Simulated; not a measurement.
# I2, r2SCAN: a self-consistent calculation at fixed positions

Program: an electronic-structure code (development build), plane waves with its own PAW datasets. The system is an isolated atom, molecule or cluster in a periodic box.

## Input

Lengths are in Å, energies in eV and positions fractional. Keys for the starting density, mixing and convergence are left out.

```yaml
crystal:
  lattice:
    - [9.930871, 0.0, 0.0]
    - [0.0, 13.384668, 0.0]
    - [0.0, 0.0, 13.167656]
  atoms:
    - { symbol: I, position: [0.164466, 0.199053, 0.10459] }
    - { symbol: I, position: [0.087331, 0.00849, 0.94935] }
kpoints:
  mp_grid: { grid: [1, 1, 1], shift: [0.0, 0.0, 0.0] }
magnetization:
  spin_polarized: false
scf:
  occupations: { method: fermi_dirac, width: 0.1425 }
  lower_state_search: "off"
hamiltonian:
  pseudopotentials: { kind: paw }
  xc: r2scan
basis:
  ecutwfc: 500
```

## Result

- Free energy: -15054.4927 eV per cell, -7527.2464 eV per atom (its zero depends on the PAW datasets)
- Energy extrapolated to zero smearing: -15054.3696 eV per cell
- Valence electrons: 34
- k-points at the start of the run: 1
- Spin: not polarised

Electrons near each atom are the smooth valence density's integral over a sphere (radii in Å: I 1.40). The spheres may overlap, only waves up to 11 Å⁻¹ are summed, and the values aren't ionic charges.

| Atom | Electrons |
|---|---|
| I 1 | 14.87 |
| I 2 | 14.87 |

Long-wave Fourier components of the smooth valence density, as its integral over the cell times exp(-iG·r), in electrons:

| h k l | d, Å | Re | Im |
|---|---|---|---|
| 0 1 0 | 13.385 | 21.7 | -16.5 |
| 0 0 1 | 13.168 | 28.7 | -4.91 |
| 1 0 0 | 9.931 | 21.9 | -22.1 |
| 0 1 1 | 9.387 | 10.2 | -11.0 |
| 0 1 -1 | 9.387 | 28.0 | -14.7 |
| 1 1 0 | 7.975 | 2.65 | -20.6 |
| 1 -1 0 | 7.975 | 28.8 | -4.03 |
| 1 0 1 | 7.929 | 13.3 | -19.0 |
| 1 0 -1 | 7.929 | 24.5 | -17.5 |
| 1 1 1 | 6.822 | -0.31 | -7.35 |
| 1 1 -1 | 6.822 | 8.26 | -27.0 |
| 1 -1 1 | 6.822 | 28.4 | -9.05 |
| 1 -1 -1 | 6.822 | 20.1 | 0.61 |
| 0 2 0 | 6.692 | 2.92 | -10.7 |

This state isn't known to be the ground state.
